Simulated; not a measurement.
# H8Eu2Ga2, a composed functional: a self-consistent calculation at fixed positions

Program: an electronic-structure code (development build), plane waves with its own PAW datasets. The cell is a known structure type with other elements put in, then strained and with its atoms displaced. It was generated, and needn't be a real material.

## Input

Lengths are in Å, energies in eV and positions fractional. Keys for the starting density, mixing and convergence are left out.

```yaml
crystal:
  lattice:
    - [3.944692, 3.357003, -0.182284]
    - [3.908483, -3.317619, 0.033423]
    - [0.14932, 0.235355, -7.683405]
  atoms:
    - { symbol: H, position: [0.185929, 0.212398, 0.755442] }
    - { symbol: H, position: [0.846598, 0.773828, 0.249234] }
    - { symbol: H, position: [0.207863, 0.170932, 0.249271] }
    - { symbol: H, position: [0.808057, 0.826048, 0.755532] }
    - { symbol: H, position: [0.742187, 0.306309, 0.576866] }
    - { symbol: H, position: [0.322969, 0.657656, 0.05513] }
    - { symbol: H, position: [0.306269, 0.696618, 0.423268] }
    - { symbol: H, position: [0.697323, 0.302873, 0.925678] }
    - { symbol: Eu, position: [0.377155, 0.651123, 0.75437] }
    - { symbol: Eu, position: [0.661834, 0.320399, 0.255177] }
    - { symbol: Ga, position: [0.870836, 0.206179, 0.743347] }
    - { symbol: Ga, position: [0.167628, 0.824275, 0.253458] }
kpoints:
  mp_grid: { grid: [4, 4, 3], shift: [0.0, 0.5, 0.5] }
magnetization:
  spin_polarized: false
scf:
  occupations: { method: gaussian, width: 0.0941 }
  lower_state_search: "off"
hamiltonian:
  pseudopotentials: { kind: paw }
  xc: { exchange: { rpw86: 0.38, rpbe: 0.62 }, correlation: pbe }
basis:
  ecutwfc: 420
```

## Result

- Free energy: -25303.8516 eV per cell, -2108.6543 eV per atom (its zero depends on the PAW datasets)
- Energy extrapolated to zero smearing: -25303.7843 eV per cell
- Valence electrons: 68
- k-points at the start of the run: 24
- Spin: not polarised

Electrons near each atom are the smooth valence density's integral over a sphere (radii in Å: H 0.66, Eu 1.40, Ga 1.40). The spheres may overlap, only waves up to 11 Å⁻¹ are summed, and the values aren't ionic charges.

| Atom | Electrons |
|---|---|
| H 1 | 0.66 |
| H 2 | 0.64 |
| H 3 | 0.62 |
| H 4 | 0.59 |
| H 5 | 0.70 |
| H 6 | 0.65 |
| H 7 | 0.67 |
| H 8 | 0.68 |
| Eu 9 | 14.73 |
| Eu 10 | 14.70 |
| Ga 11 | 12.32 |
| Ga 12 | 12.16 |

Long-wave Fourier components of the smooth valence density, as its integral over the cell times exp(-iG·r), in electrons:

| h k l | d, Å | Re | Im |
|---|---|---|---|
| 0 0 1 | 7.668 | -0.72 | 0.12 |
| 1 0 0 | 5.102 | -3.09 | 0.45 |
| 0 1 0 | 5.059 | -5.75 | -2.00 |
| 1 0 1 | 4.397 | -0.11 | -1.03 |
| 0 1 -1 | 4.268 | -0.39 | 4.52 |
| 0 1 1 | 4.178 | -0.34 | -2.88 |
| 1 0 -1 | 4.112 | -1.15 | -0.52 |
| 1 1 0 | 3.924 | 43.4 | -5.02 |
| 0 0 2 | 3.834 | -44.7 | 1.23 |
| 1 1 1 | 3.548 | 7.61 | -0.75 |
| 1 1 -1 | 3.441 | -8.70 | 1.58 |
| 1 -1 0 | 3.332 | -16.6 | 1.90 |
| 1 0 2 | 3.178 | 0.70 | -1.45 |
| 1 -1 1 | 3.129 | -33.1 | 4.67 |

This state isn't known to be the ground state.
